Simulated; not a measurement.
# FeO2Ag, PBE: a self-consistent calculation at fixed positions

Program: an electronic-structure code (development build), plane waves with its own PAW datasets. The cell is a known structure type with other elements put in, at an estimated volume. It was generated, and needn't be a real material.

## Input

Lengths are in Å, energies in eV and positions fractional. Keys for the starting density, mixing and convergence are left out.

```yaml
crystal:
  lattice:
    - [3.00890568, 0.0, 0.0]
    - [-1.50445284, 2.60579318, 0.0]
    - [0.0, -1.73719174, 6.21941321]
  atoms:
    - { symbol: Fe, position: [0.5, 0.0, 0.5] }
    - { symbol: O, position: [0.1119, 0.2238, 0.3357] }
    - { symbol: O, position: [0.8881, 0.7762, 0.6643] }
    - { symbol: Ag, position: [0.0, 0.0, 0.0] }
kpoints:
  mp_grid: { grid: [7, 7, 3], shift: [0.0, 0.0, 0.0] }
magnetization:
  spin_polarized: false
scf:
  occupations: { method: gaussian, width: 0.0112 }
  lower_state_search: "off"
hamiltonian:
  pseudopotentials: { kind: paw }
  xc: pbe
basis:
  ecutwfc: 420
```

## Result

- Free energy: -13203.7599 eV per cell, -3300.9400 eV per atom (its zero depends on the PAW datasets)
- Energy extrapolated to zero smearing: -13203.7594 eV per cell
- Valence electrons: 47
- k-points at the start of the run: 44
- Spin: not polarised

Electrons near each atom are the smooth valence density's integral over a sphere (radii in Å: Fe 1.40, O 0.95, Ag 1.40). The spheres may overlap, only waves up to 11 Å⁻¹ are summed, and the values aren't ionic charges.

| Atom | Electrons |
|---|---|
| Fe 1 | 16.13 |
| O 2 | 5.62 |
| O 3 | 5.62 |
| Ag 4 | 18.11 |

Long-wave Fourier components of the smooth valence density, as its integral over the cell times exp(-iG·r), in electrons:

| h k l | d, Å | Re | Im |
|---|---|---|---|
| 0 0 1 | 6.219 | -3.24 | 0.00 |
| 0 0 2 | 3.110 | 20.2 | 0.00 |
| 0 1 -1 | 2.581 | 6.80 | 0.00 |
| 1 0 0 | 2.581 | 6.80 | 0.00 |
| 1 -1 0 | 2.581 | 6.80 | 0.00 |
| 0 1 0 | 2.510 | 22.2 | 0.00 |
| 1 0 -1 | 2.510 | 22.2 | 0.00 |
| 1 -1 1 | 2.510 | 22.2 | 0.00 |
| 0 1 -2 | 2.275 | 12.6 | 0.00 |
| 1 0 1 | 2.275 | 12.6 | 0.00 |
| 1 -1 -1 | 2.275 | 12.6 | 0.00 |
| 0 1 1 | 2.136 | -5.80 | 0.00 |
| 1 0 -2 | 2.136 | -5.80 | 0.00 |
| 1 -1 2 | 2.136 | -5.80 | 0.00 |

This state isn't known to be the ground state.
